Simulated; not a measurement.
# Bi6Sb6, a composed functional: a self-consistent calculation at fixed positions

Program: an electronic-structure code (development build), plane waves with its own PAW datasets. The cell is a known structure type with other elements put in, at an estimated volume. It was generated, and needn't be a real material.

## Input

Lengths are in Å, energies in eV and positions fractional. Keys for the starting density, mixing and convergence are left out.

```yaml
crystal:
  lattice:
    - [2.185293, 3.785038, 0.0]
    - [-2.185293, 3.785038, 0.0]
    - [0.0, 0.0, 23.717567]
  atoms:
    - { symbol: Bi, position: [0.0, 0.0, 0.1242] }
    - { symbol: Bi, position: [0.0, 0.0, 0.8758] }
    - { symbol: Bi, position: [0.33333, 0.33334, 0.2908] }
    - { symbol: Bi, position: [0.66667, 0.66666, 0.7092] }
    - { symbol: Bi, position: [0.66667, 0.66666, 0.4575] }
    - { symbol: Bi, position: [0.33333, 0.33334, 0.5425] }
    - { symbol: Sb, position: [0.33333, 0.33334, 0.0552] }
    - { symbol: Sb, position: [0.66667, 0.66666, 0.9448] }
    - { symbol: Sb, position: [0.66667, 0.66666, 0.2149] }
    - { symbol: Sb, position: [0.33333, 0.33334, 0.7851] }
    - { symbol: Sb, position: [0.0, 0.0, 0.3687] }
    - { symbol: Sb, position: [0.0, 0.0, 0.6313] }
kpoints:
  mp_grid: { grid: [5, 5, 1], shift: [0.0, 0.0, 0.0] }
magnetization:
  spin_polarized: false
scf:
  occupations: { method: methfessel_paxton, width: 0.0908 }
  lower_state_search: "off"
hamiltonian:
  pseudopotentials: { kind: paw }
  xc: { exchange: r2scan, correlation: pbesol }
basis:
  ecutwfc: 500
```

## Result

- Free energy: -113603.5640 eV per cell, -9466.9637 eV per atom (its zero depends on the PAW datasets)
- Energy extrapolated to zero smearing: -113603.5623 eV per cell
- Valence electrons: 180
- k-points at the start of the run: 5
- Spin: not polarised

Electrons near each atom are the smooth valence density's integral over a sphere (radii in Å: Bi 1.40, Sb 1.40). The spheres may overlap, only waves up to 11 Å⁻¹ are summed, and the values aren't ionic charges.

| Atom | Electrons |
|---|---|
| Bi 1 | 12.79 |
| Bi 2 | 12.79 |
| Bi 3 | 12.78 |
| Bi 4 | 12.78 |
| Bi 5 | 12.75 |
| Bi 6 | 12.75 |
| Sb 7 | 13.00 |
| Sb 8 | 13.00 |
| Sb 9 | 13.03 |
| Sb 10 | 13.03 |
| Sb 11 | 13.00 |
| Sb 12 | 13.00 |

Long-wave Fourier components of the smooth valence density, as its integral over the cell times exp(-iG·r), in electrons:

| h k l | d, Å | Re | Im |
|---|---|---|---|
| 0 0 1 | 23.718 | -0.76 | 0.00 |
| 0 0 2 | 11.859 | -6.17 | 0.00 |
| 0 0 3 | 7.906 | -0.19 | 0.00 |
| 0 0 4 | 5.929 | -4.30 | 0.00 |
| 0 0 5 | 4.744 | -12.7 | 0.00 |
| 0 0 6 | 3.953 | -12.7 | 0.00 |
| 0 1 1 | 3.738 | -0.99 | 0.00 |
| 0 1 -1 | 3.738 | -0.45 | 0.00 |
| 1 0 1 | 3.738 | -0.99 | 0.00 |
| 1 0 -1 | 3.738 | -0.45 | 0.00 |
| 1 1 1 | 3.738 | -0.45 | 0.00 |
| 1 1 -1 | 3.738 | -0.99 | 0.00 |
| 0 1 2 | 3.606 | -3.95 | 0.00 |
| 0 1 -2 | 3.606 | 4.15 | 0.00 |

This state isn't known to be the ground state.
